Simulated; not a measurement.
# Sr2CoMgH6, a composed functional: a self-consistent calculation at fixed positions

Program: an electronic-structure code (development build), plane waves with its own PAW datasets. The cell is a known structure type with other elements put in, then strained and with its atoms displaced. It was generated, and needn't be a real material.

## Input

Lengths are in Å, energies in eV and positions fractional. Keys for the starting density, mixing and convergence are left out.

```yaml
crystal:
  lattice:
    - [0.054037, 5.404273, 0.011624]
    - [5.382781, 0.055435, -0.014504]
    - [2.72938, 2.720116, -3.825046]
  atoms:
    - { symbol: Sr, position: [0.238131, 0.799069, 0.422158] }
    - { symbol: Sr, position: [0.74302, 0.213582, 0.534169] }
    - { symbol: Co, position: [0.019993, 0.013679, 0.949237] }
    - { symbol: Mg, position: [0.468841, 0.497955, 0.055467] }
    - { symbol: H, position: [0.221198, 0.277482, 0.442069] }
    - { symbol: H, position: [0.833982, 0.806675, 0.448014] }
    - { symbol: H, position: [0.189201, 0.231784, 0.061884] }
    - { symbol: H, position: [0.777465, 0.78074, 0.937425] }
    - { symbol: H, position: [0.262601, 0.756483, 0.996313] }
    - { symbol: H, position: [0.685242, 0.172966, 0.035212] }
kpoints:
  mp_grid: { grid: [2, 3, 3], shift: [0, 0, 0] }
magnetization:
  spin_polarized: false
scf:
  occupations: { method: fermi_dirac }
hamiltonian:
  pseudopotentials: { kind: paw }
  xc: { preset: r2scan0, exx: 0.273 }
basis:
  ecutwfc: 500
```

## Result

The hybrid ran on the mesh above. Its free energy and density were then corrected to a 4×4×5 mesh, by adding the change that an r2SCAN run showed between the two meshes.

- Free energy: -14259.7166 eV per cell, -1425.9717 eV per atom (its zero depends on the PAW datasets)
- Valence electrons: 53
- k-points at the start of the run: 10
- Spin: not polarised

Electrons near each atom are the smooth valence density's integral over a sphere (radii in Å: Sr 1.40, Co 1.39, Mg 1.40, H 0.66). The spheres may overlap, only waves up to 11 Å⁻¹ are summed, and the values aren't ionic charges.

| Atom | Electrons |
|---|---|
| Sr 1 | 8.18 |
| Sr 2 | 8.12 |
| Co 3 | 16.60 |
| Mg 4 | 9.50 |
| H 5 | 0.74 |
| H 6 | 0.67 |
| H 7 | 0.66 |
| H 8 | 0.68 |
| H 9 | 0.70 |
| H 10 | 0.67 |

Long-wave Fourier components of the smooth valence density, as its integral over the cell times exp(-iG·r), in electrons:

| h k l | d, Å | Re | Im |
|---|---|---|---|
| 1 0 0 | 4.423 | 7.49 | -3.59 |
| 0 1 1 | 4.413 | 7.34 | 6.20 |
| 1 0 1 | 4.403 | 0.56 | 2.97 |
| 0 1 0 | 4.390 | 10.9 | -1.44 |
| 1 1 1 | 3.853 | 11.5 | -1.24 |
| 0 0 1 | 3.824 | 11.4 | -0.51 |
| 1 -1 0 | 3.775 | 12.3 | 0.26 |
| 1 1 2 | 2.715 | 22.8 | 3.79 |
| 1 1 0 | 2.713 | 24.8 | -0.04 |
| 2 0 1 | 2.702 | 24.5 | 2.43 |
| 1 -1 -1 | 2.696 | 23.6 | -0.64 |
| 0 2 1 | 2.691 | 24.9 | -0.50 |
| 1 -1 1 | 2.677 | 23.1 | 3.53 |
| 2 1 1 | 2.321 | 3.68 | -1.31 |

This state isn't known to be the ground state.
